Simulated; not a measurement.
# Sn4Pd4Gd4, r2SCAN: a self-consistent calculation at fixed positions

Program: an electronic-structure code (development build), plane waves with its own PAW datasets. The cell matches entry 1522798 of the Crystallography Open Database, at 1.000 times its volume per atom.

## Input

Lengths are in Å, energies in eV and positions fractional. Keys for the starting density, mixing and convergence are left out.

```yaml
crystal:
  lattice:
    - [7.253445, 0.0, 0.0]
    - [0.0, 4.607647, 0.0]
    - [0.0, 0.0, 7.924394]
  atoms:
    - { symbol: Sn, position: [0.301, 0.25, 0.41] }
    - { symbol: Sn, position: [0.199, 0.75, 0.91] }
    - { symbol: Sn, position: [0.801, 0.25, 0.09] }
    - { symbol: Sn, position: [0.699, 0.75, 0.59] }
    - { symbol: Pd, position: [0.199, 0.25, 0.09] }
    - { symbol: Pd, position: [0.301, 0.75, 0.59] }
    - { symbol: Pd, position: [0.699, 0.25, 0.41] }
    - { symbol: Pd, position: [0.801, 0.75, 0.91] }
    - { symbol: Gd, position: [0.0, 0.25, 0.7] }
    - { symbol: Gd, position: [0.5, 0.75, 0.2] }
    - { symbol: Gd, position: [0.5, 0.25, 0.8] }
    - { symbol: Gd, position: [0.0, 0.75, 0.3] }
kpoints:
  mp_grid: { grid: [3, 4, 3], shift: [0.5, 0.0, 0.0] }
magnetization:
  spin_polarized: false
scf:
  occupations: { method: fermi_dirac, width: 0.073 }
  lower_state_search: standard
hamiltonian:
  pseudopotentials: { kind: paw }
  xc: r2scan
basis:
  ecutwfc: 500
```

## Result

- Free energy: -89461.5847 eV per cell, -7455.1321 eV per atom (its zero depends on the PAW datasets)
- Energy extrapolated to zero smearing: -89461.4196 eV per cell
- Valence electrons: 200
- k-points at the start of the run: 19 (the crystal's symmetry wasn't imposed)
- Spin: not polarised

Electrons near each atom are the smooth valence density's integral over a sphere (radii in Å: Sn 1.40, Pd 1.40, Gd 1.40). The spheres may overlap, only waves up to 11 Å⁻¹ are summed, and the values aren't ionic charges.

| Atom | Electrons |
|---|---|
| Sn 1 | 12.46 |
| Sn 2 | 12.46 |
| Sn 3 | 12.46 |
| Sn 4 | 12.46 |
| Pd 5 | 17.43 |
| Pd 6 | 17.43 |
| Pd 7 | 17.43 |
| Pd 8 | 17.43 |
| Gd 9 | 15.83 |
| Gd 10 | 15.83 |
| Gd 11 | 15.83 |
| Gd 12 | 15.83 |

Long-wave Fourier components of the smooth valence density, as its integral over the cell times exp(-iG·r), in electrons:

| h k l | d, Å | Re | Im |
|---|---|---|---|
| 1 0 1 | 5.351 | 10.7 | 0.00 |
| 1 0 -1 | 5.351 | 10.7 | 0.00 |
| 0 1 1 | 3.983 | -2.72 | 0.00 |
| 0 1 -1 | 3.983 | 2.73 | 0.00 |
| 0 0 2 | 3.962 | -0.68 | 0.00 |
| 2 0 0 | 3.627 | -24.7 | 0.00 |
| 1 1 1 | 3.491 | -12.1 | 0.00 |
| 1 1 -1 | 3.491 | -12.1 | 0.00 |
| 1 -1 1 | 3.491 | 12.1 | 0.00 |
| 1 -1 -1 | 3.491 | 12.1 | 0.00 |
| 1 0 2 | 3.477 | -13.0 | 0.00 |
| 1 0 -2 | 3.477 | 13.0 | 0.00 |
| 2 0 1 | 3.298 | -4.68 | 0.00 |
| 2 0 -1 | 3.298 | 4.68 | 0.00 |

This state isn't known to be the ground state.
